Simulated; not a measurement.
# Hg2P2O8Li2S, r2SCAN: a self-consistent calculation at fixed positions

Program: an electronic-structure code (development build), plane waves with its own PAW datasets. The cell is a crystal's, with a point defect. It was generated, and needn't be a real material.

## Input

Lengths are in Å, energies in eV and positions fractional. Keys for the starting density, mixing and convergence are left out.

```yaml
crystal:
  lattice:
    - [4.674775, -0.006109, -0.025955]
    - [-0.006109, 4.659601, 0.025956]
    - [-0.045481, 0.045483, 8.180923]
  atoms:
    - { symbol: Hg, position: [0.500389, 0.000831, 0.155695] }
    - { symbol: Hg, position: [0.988814, 0.507351, 0.837756] }
    - { symbol: P, position: [0.003681, 0.496972, 0.259801] }
    - { symbol: P, position: [0.497652, 0.008487, 0.737329] }
    - { symbol: O, position: [0.189636, 0.321437, 0.14086] }
    - { symbol: O, position: [0.308904, 0.819848, 0.857936] }
    - { symbol: O, position: [0.817333, 0.681462, 0.13059] }
    - { symbol: O, position: [0.683987, 0.188616, 0.858016] }
    - { symbol: O, position: [0.20489, 0.692143, 0.366564] }
    - { symbol: O, position: [0.691156, 0.802357, 0.627582] }
    - { symbol: O, position: [0.808506, 0.295548, 0.371343] }
    - { symbol: O, position: [0.307369, 0.189754, 0.628303] }
    - { symbol: Li, position: [0.497215, 0.492989, 0.502525] }
    - { symbol: Li, position: [0.993856, 0.004815, 0.506766] }
    - { symbol: S, position: [0.9674, 0.926744, 0.011162] }
kpoints:
  mp_grid: { grid: [4, 4, 3], shift: [0.5, 0.5, 0.5] }
magnetization:
  spin_polarized: false
scf:
  occupations: { method: fermi_dirac }
  lower_state_search: "off"
hamiltonian:
  pseudopotentials: { kind: paw }
  xc: r2scan
basis:
  ecutwfc: 500
```

## Result

- Free energy: -35037.3785 eV per cell, -2335.8252 eV per atom (its zero depends on the PAW datasets)
- Energy extrapolated to zero smearing: -35037.3626 eV per cell
- Valence electrons: 110
- k-points at the start of the run: 24
- Spin: not polarised

Electrons near each atom are the smooth valence density's integral over a sphere (radii in Å: Hg 1.40, P 1.39, O 0.95, Li 1.40, S 1.32). The spheres may overlap, only waves up to 11 Å⁻¹ are summed, and the values aren't ionic charges.

| Atom | Electrons |
|---|---|
| Hg 1 | 18.65 |
| Hg 2 | 18.71 |
| P 3 | 8.94 |
| P 4 | 9.28 |
| O 5 | 5.93 |
| O 6 | 5.92 |
| O 7 | 6.06 |
| O 8 | 5.94 |
| O 9 | 5.86 |
| O 10 | 5.85 |
| O 11 | 5.84 |
| O 12 | 5.96 |
| Li 13 | 3.43 |
| Li 14 | 3.45 |
| S 15 | 6.08 |

Long-wave Fourier components of the smooth valence density, as its integral over the cell times exp(-iG·r), in electrons:

| h k l | d, Å | Re | Im |
|---|---|---|---|
| 0 0 1 | 8.180 | 18.3 | 0.38 |
| 1 0 0 | 4.675 | 3.61 | 1.50 |
| 0 1 0 | 4.659 | 3.82 | 2.02 |
| 0 0 2 | 4.090 | -14.2 | -1.57 |
| 1 0 -1 | 4.078 | 4.97 | -7.63 |
| 0 1 1 | 4.068 | 2.54 | -6.67 |
| 1 0 1 | 4.039 | 2.21 | 10.3 |
| 0 1 -1 | 4.029 | 4.02 | 11.5 |
| 1 -1 0 | 3.304 | -29.1 | -2.11 |
| 1 1 0 | 3.296 | -28.9 | 1.85 |
| 1 0 -2 | 3.095 | 2.53 | -21.4 |
| 0 1 2 | 3.091 | 2.95 | -21.7 |
| 1 -1 -1 | 3.081 | -17.7 | -2.33 |
| 1 0 2 | 3.061 | 1.09 | 23.5 |

This state isn't known to be the ground state.
